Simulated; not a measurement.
# Br2Sb4, BLYP: a self-consistent calculation at fixed positions

Program: an electronic-structure code (development build), plane waves with its own PAW datasets. The cell is a known structure type with other elements put in, at an estimated volume. It was generated, and needn't be a real material.

## Input

Lengths are in Å, energies in eV and positions fractional. Keys for the starting density, mixing and convergence are left out.

```yaml
crystal:
  lattice:
    - [6.176203, 0.0, 0.0]
    - [0.0, 7.146002, 0.0]
    - [0.0, 0.0, 3.533289]
  atoms:
    - { symbol: Br, position: [0.0, 0.0, 0.0] }
    - { symbol: Br, position: [0.5, 0.5, 0.5] }
    - { symbol: Sb, position: [0.1634, 0.3723, 0.0] }
    - { symbol: Sb, position: [0.8366, 0.6277, 0.0] }
    - { symbol: Sb, position: [0.6634, 0.1277, 0.5] }
    - { symbol: Sb, position: [0.3366, 0.8723, 0.5] }
kpoints:
  mp_grid: { grid: [3, 3, 5], shift: [0.5, 0.0, 0.0] }
magnetization:
  spin_polarized: false
scf:
  occupations: { method: methfessel_paxton, width: 0.1633 }
  lower_state_search: "off"
hamiltonian:
  pseudopotentials: { kind: paw }
  xc: blyp
basis:
  ecutwfc: 420
```

## Result

- Free energy: -31589.9363 eV per cell, -5264.9894 eV per atom (its zero depends on the PAW datasets)
- Energy extrapolated to zero smearing: -31589.9366 eV per cell
- Valence electrons: 74
- k-points at the start of the run: 12
- Spin: not polarised

Electrons near each atom are the smooth valence density's integral over a sphere (radii in Å: Br 1.40, Sb 1.40). The spheres may overlap, only waves up to 11 Å⁻¹ are summed, and the values aren't ionic charges.

| Atom | Electrons |
|---|---|
| Br 1 | 6.22 |
| Br 2 | 6.22 |
| Sb 3 | 13.08 |
| Sb 4 | 13.08 |
| Sb 5 | 13.08 |
| Sb 6 | 13.08 |

Long-wave Fourier components of the smooth valence density, as its integral over the cell times exp(-iG·r), in electrons:

| h k l | d, Å | Re | Im |
|---|---|---|---|
| 1 1 0 | 4.673 | -7.29 | 0.00 |
| 1 -1 0 | 4.673 | -7.29 | 0.00 |
| 0 2 0 | 3.573 | 5.97 | 0.00 |
| 0 1 1 | 3.167 | -19.4 | 0.00 |
| 0 1 -1 | 3.167 | -19.4 | 0.00 |
| 1 2 0 | 3.093 | 31.1 | 0.00 |
| 1 -2 0 | 3.093 | -31.1 | 0.00 |
| 2 0 0 | 3.088 | -10.8 | 0.00 |
| 1 0 1 | 3.067 | 24.5 | 0.00 |
| 1 0 -1 | 3.067 | 24.5 | 0.00 |
| 2 1 0 | 2.835 | -21.5 | 0.00 |
| 2 -1 0 | 2.835 | 21.5 | 0.00 |
| 1 1 1 | 2.818 | -20.7 | 0.00 |
| 1 1 -1 | 2.818 | -20.7 | 0.00 |

This state isn't known to be the ground state.
